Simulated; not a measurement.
# LiBa2OsO6, PBE: a self-consistent calculation at fixed positions

Program: an electronic-structure code (development build), plane waves with its own PAW datasets. The cell is strained, with displaced atoms. It was generated, and needn't be a real material.

## Input

Lengths are in Å, energies in eV and positions fractional. Keys for the starting density, mixing and convergence are left out.

```yaml
crystal:
  lattice:
    - [-0.118514, 4.069015, 4.010848]
    - [4.063264, -0.137699, 4.030033]
    - [4.102366, 4.127302, -0.176801]
  atoms:
    - { symbol: Li, position: [0.528634, 0.514633, 0.498166] }
    - { symbol: Ba, position: [0.251404, 0.247998, 0.245199] }
    - { symbol: Ba, position: [0.751609, 0.747565, 0.754769] }
    - { symbol: Os, position: [0.018119, 0.995539, 0.965616] }
    - { symbol: O, position: [0.751903, 0.226578, 0.213887] }
    - { symbol: O, position: [0.212461, 0.731093, 0.250546] }
    - { symbol: O, position: [0.211174, 0.786036, 0.771763] }
    - { symbol: O, position: [0.7855, 0.265485, 0.758834] }
    - { symbol: O, position: [0.240154, 0.223049, 0.776515] }
    - { symbol: O, position: [0.714428, 0.807258, 0.249321] }
kpoints:
  mp_grid: { grid: [4, 4, 4], shift: [0.0, 0.5, 0.5] }
magnetization:
  spin_polarized: false
scf:
  occupations: { method: cold, width: 0.0861 }
  lower_state_search: "off"
hamiltonian:
  pseudopotentials: { kind: paw }
  xc: pbe
basis:
  ecutwfc: 420
```

## Result

- Free energy: -26896.6275 eV per cell, -2689.6628 eV per atom (its zero depends on the PAW datasets)
- Energy extrapolated to zero smearing: -26896.6256 eV per cell
- Valence electrons: 75
- k-points at the start of the run: 32
- Spin: not polarised

Electrons near each atom are the smooth valence density's integral over a sphere (radii in Å: Li 1.40, Ba 1.40, Os 1.40, O 0.95). The spheres may overlap, only waves up to 11 Å⁻¹ are summed, and the values aren't ionic charges.

| Atom | Electrons |
|---|---|
| Li 1 | 2.89 |
| Ba 2 | 7.38 |
| Ba 3 | 7.37 |
| Os 4 | 16.27 |
| O 5 | 5.63 |
| O 6 | 5.60 |
| O 7 | 5.89 |
| O 8 | 5.71 |
| O 9 | 5.70 |
| O 10 | 5.62 |

Long-wave Fourier components of the smooth valence density, as its integral over the cell times exp(-iG·r), in electrons:

| h k l | d, Å | Re | Im |
|---|---|---|---|
| 0 0 1 | 4.884 | 13.3 | 2.29 |
| 0 1 0 | 4.822 | 13.6 | 0.13 |
| 1 0 0 | 4.793 | 12.8 | -0.72 |
| 1 1 1 | 4.612 | 16.7 | 2.23 |
| 1 0 1 | 4.163 | 12.9 | 3.45 |
| 0 1 1 | 4.139 | 13.2 | 0.33 |
| 1 1 0 | 4.103 | 12.4 | -1.12 |
| 0 1 -1 | 2.995 | 8.78 | -2.76 |
| 1 0 -1 | 2.972 | 8.30 | -5.56 |
| 1 -1 0 | 2.966 | 8.04 | -0.84 |
| 1 1 2 | 2.906 | 8.84 | 0.47 |
| 1 2 1 | 2.859 | 7.95 | 1.20 |
| 2 1 1 | 2.855 | 8.68 | 0.43 |
| 1 -1 1 | 2.545 | 8.90 | 1.41 |

This state isn't known to be the ground state.
